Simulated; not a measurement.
# NaScO2, r2SCAN: a self-consistent calculation at fixed positions

Program: an electronic-structure code (development build), plane waves with its own PAW datasets. The cell matches entry 1537430 of the Crystallography Open Database, at 0.978 times its volume per atom.

## Input

Lengths are in Å, energies in eV and positions fractional. Keys for the starting density, mixing and convergence are left out.

```yaml
crystal:
  lattice:
    - [3.142502, 0.0, 0.0]
    - [-1.571251, 2.72149, 0.0]
    - [0.0, -1.814324, 5.383078]
  atoms:
    - { symbol: Na, position: [0.5, 0.0, 0.5] }
    - { symbol: Sc, position: [0.0, 0.0, 0.0] }
    - { symbol: O, position: [0.262, 0.524, 0.786] }
    - { symbol: O, position: [0.738, 0.476, 0.214] }
kpoints:
  mp_grid: { grid: [7, 7, 4], shift: [0.0, 0.0, 0.5] }
magnetization:
  spin_polarized: false
scf:
  occupations: { method: fermi_dirac }
  lower_state_search: "off"
hamiltonian:
  pseudopotentials: { kind: paw }
  xc: r2scan
basis:
  ecutwfc: 500
```

## Result

- Free energy: -4773.6094 eV per cell, -1193.4024 eV per atom (its zero depends on the PAW datasets)
- Energy extrapolated to zero smearing: -4773.6094 eV per cell
- Valence electrons: 32
- k-points at the start of the run: 56
- Spin: not polarised

Electrons near each atom are the smooth valence density's integral over a sphere (radii in Å: Na 1.40, Sc 1.40, O 0.95). The spheres may overlap, only waves up to 11 Å⁻¹ are summed, and the values aren't ionic charges.

| Atom | Electrons |
|---|---|
| Na 1 | 8.51 |
| Sc 2 | 9.96 |
| O 3 | 5.75 |
| O 4 | 5.75 |

Long-wave Fourier components of the smooth valence density, as its integral over the cell times exp(-iG·r), in electrons:

| h k l | d, Å | Re | Im |
|---|---|---|---|
| 0 0 1 | 5.383 | 3.40 | 0.00 |
| 0 0 2 | 2.692 | 4.48 | 0.00 |
| 0 1 -1 | 2.684 | -1.33 | 0.00 |
| 1 0 0 | 2.684 | -1.33 | 0.00 |
| 1 -1 0 | 2.684 | -1.33 | 0.00 |
| 1 0 -1 | 2.579 | 3.64 | 0.00 |
| 1 -1 1 | 2.579 | 3.64 | 0.00 |
| 0 1 0 | 2.579 | 3.64 | 0.00 |
| 1 0 1 | 2.257 | 17.4 | 0.00 |
| 1 -1 -1 | 2.257 | 17.4 | 0.00 |
| 0 1 -2 | 2.257 | 17.4 | 0.00 |
| 0 1 1 | 2.081 | -3.58 | 0.00 |
| 1 0 -2 | 2.081 | -3.58 | 0.00 |
| 1 -1 2 | 2.081 | -3.58 | 0.00 |

This state isn't known to be the ground state.
